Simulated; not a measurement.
# V2O4, RPBE with spin-orbit coupling: a self-consistent calculation at fixed positions

Program: an electronic-structure code (development build), plane waves with its own PAW datasets. The cell is a known structure type with other elements put in, at an estimated volume. It was generated, and needn't be a real material.

## Input

Lengths are in Å, energies in eV and positions fractional. Keys for the starting density, mixing and convergence are left out.

```yaml
crystal:
  lattice:
    - [4.199063, 0.0, 0.0]
    - [0.0, 4.199063, 0.0]
    - [0.0, 0.0, 2.826053]
  atoms:
    - { symbol: V, position: [0.0, 0.0, 0.0], spin: 2, spin_axis: [0.0, 0.0, 1.0] }
    - { symbol: V, position: [0.5, 0.5, 0.5], spin: 2, spin_axis: [0.0, 0.0, 1.0] }
    - { symbol: O, position: [0.3053, 0.3053, 0.0] }
    - { symbol: O, position: [0.1947, 0.8053, 0.5] }
    - { symbol: O, position: [0.6947, 0.6947, 0.0] }
    - { symbol: O, position: [0.8053, 0.1947, 0.5] }
kpoints:
  mp_grid: { grid: [4, 4, 6], shift: [0.0, 0.0, 0.5] }
magnetization:
  noncollinear: true
  spin_orbit: true
scf:
  occupations: { method: fermi_dirac }
hamiltonian:
  pseudopotentials: { kind: paw_fr }
  xc: rpbe
basis:
  ecutwfc: 420
```

## Result

- Free energy: -8112.4494 eV per cell, -1352.0749 eV per atom (its zero depends on the PAW datasets)
- Energy extrapolated to zero smearing: -8112.3882 eV per cell
- Valence electrons: 50
- k-points at the start of the run: 18
- Spin: spinor wavefunctions
- Total spin moment of the cell: about (0.0, 0.0, 2.0) μB

Electrons near each atom are the smooth valence density's integral over a sphere (radii in Å: V 1.40, O 0.95). The spheres may overlap, only waves up to 11 Å⁻¹ are summed, and the values aren't ionic charges. The spin moments are the program's own, under a smooth weight round each atom that overlaps its neighbours', so an atom can show some of a neighbour's spin and they needn't add up to the total.

| Atom | Electrons | Spin moment (x, y, z), μB |
|---|---|---|
| V 1 | 14.69 | 0.00, 0.00, 0.91 |
| V 2 | 14.69 | 0.00, 0.00, 0.91 |
| O 3 | 5.93 | 0.00, 0.00, 0.22 |
| O 4 | 5.93 | 0.00, 0.00, 0.22 |
| O 5 | 5.93 | 0.00, 0.00, 0.22 |
| O 6 | 5.93 | 0.00, 0.00, 0.22 |

Long-wave Fourier components of the smooth valence density, as its integral over the cell times exp(-iG·r), in electrons:

| h k l | d, Å | Re | Im |
|---|---|---|---|
| 1 1 0 | 2.969 | 18.4 | 0.00 |
| 1 -1 0 | 2.969 | 18.4 | 0.00 |
| 0 1 1 | 2.345 | 8.42 | 0.00 |
| 0 1 -1 | 2.345 | 8.42 | 0.00 |
| 1 0 1 | 2.345 | 8.42 | 0.00 |
| 1 0 -1 | 2.345 | 8.42 | 0.00 |
| 0 2 0 | 2.099 | 2.02 | 0.00 |
| 2 0 0 | 2.099 | 2.02 | 0.00 |
| 1 1 1 | 2.047 | -11.2 | 0.00 |
| 1 1 -1 | 2.047 | -11.2 | 0.00 |
| 1 -1 1 | 2.047 | 11.2 | 0.00 |
| 1 -1 -1 | 2.047 | 11.2 | 0.00 |
| 1 2 0 | 1.878 | 6.77 | 0.00 |
| 1 -2 0 | 1.878 | -6.77 | 0.00 |

This state isn't known to be the ground state.
